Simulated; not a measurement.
# Sn2ZnNa6, PBE: a self-consistent calculation at fixed positions

Program: an electronic-structure code (development build), plane waves with its own PAW datasets. The cell is disordered. It was generated, and needn't be a real material.

## Input

Lengths are in Å, energies in eV and positions fractional. Keys for the starting density, mixing and convergence are left out.

```yaml
crystal:
  lattice:
    - [5.16406, 0.405456, 0.288536]
    - [-0.69143, 8.262431, -0.098527]
    - [-0.011587, 0.240555, 6.719522]
  atoms:
    - { symbol: Sn, position: [0.557742, 0.502993, 0.716196] }
    - { symbol: Sn, position: [0.173798, 0.28373, 0.902208] }
    - { symbol: Zn, position: [0.362067, 0.771227, 0.509962] }
    - { symbol: Na, position: [0.054645, 0.477526, 0.447869] }
    - { symbol: Na, position: [0.196046, 0.890004, 0.095833] }
    - { symbol: Na, position: [0.580957, 0.574755, 0.166025] }
    - { symbol: Na, position: [0.668895, 0.164798, 0.106996] }
    - { symbol: Na, position: [0.790563, 0.920576, 0.729108] }
    - { symbol: Na, position: [0.277687, 0.118421, 0.495098] }
kpoints:
  mp_grid: { grid: [4, 2, 3], shift: [0.0, 0.5, 0.5] }
magnetization:
  spin_polarized: false
scf:
  occupations: { method: fermi_dirac }
  lower_state_search: "off"
hamiltonian:
  pseudopotentials: { kind: paw }
  xc: pbe
basis:
  ecutwfc: 420
```

## Result

- Free energy: -24285.5485 eV per cell, -2698.3943 eV per atom (its zero depends on the PAW datasets)
- Energy extrapolated to zero smearing: -24285.4824 eV per cell
- Valence electrons: 94
- k-points at the start of the run: 12
- Spin: not polarised

Electrons near each atom are the smooth valence density's integral over a sphere (radii in Å: Sn 1.40, Zn 1.40, Na 1.40). The spheres may overlap, only waves up to 11 Å⁻¹ are summed, and the values aren't ionic charges.

| Atom | Electrons |
|---|---|
| Sn 1 | 12.17 |
| Sn 2 | 12.17 |
| Zn 3 | 11.02 |
| Na 4 | 8.28 |
| Na 5 | 8.24 |
| Na 6 | 8.25 |
| Na 7 | 8.28 |
| Na 8 | 8.22 |
| Na 9 | 8.27 |

Long-wave Fourier components of the smooth valence density, as its integral over the cell times exp(-iG·r), in electrons:

| h k l | d, Å | Re | Im |
|---|---|---|---|
| 0 1 0 | 8.289 | -5.55 | -2.06 |
| 0 0 1 | 6.711 | -3.26 | 8.34 |
| 0 1 1 | 5.279 | 7.43 | -16.5 |
| 1 0 0 | 5.179 | -12.3 | -13.6 |
| 0 1 -1 | 5.155 | 1.26 | -9.92 |
| 1 -1 0 | 4.407 | 9.65 | 4.06 |
| 1 1 0 | 4.378 | 5.49 | -13.6 |
| 1 0 1 | 4.218 | -0.16 | 8.08 |
| 0 2 0 | 4.145 | 5.43 | 2.12 |
| 1 0 -1 | 3.992 | 5.31 | 9.82 |
| 1 1 1 | 3.774 | 2.23 | 1.79 |
| 1 -1 1 | 3.745 | 0.65 | 16.4 |
| 1 -1 -1 | 3.625 | 18.1 | -21.4 |
| 1 1 -1 | 3.569 | 11.3 | 11.1 |

This state isn't known to be the ground state.
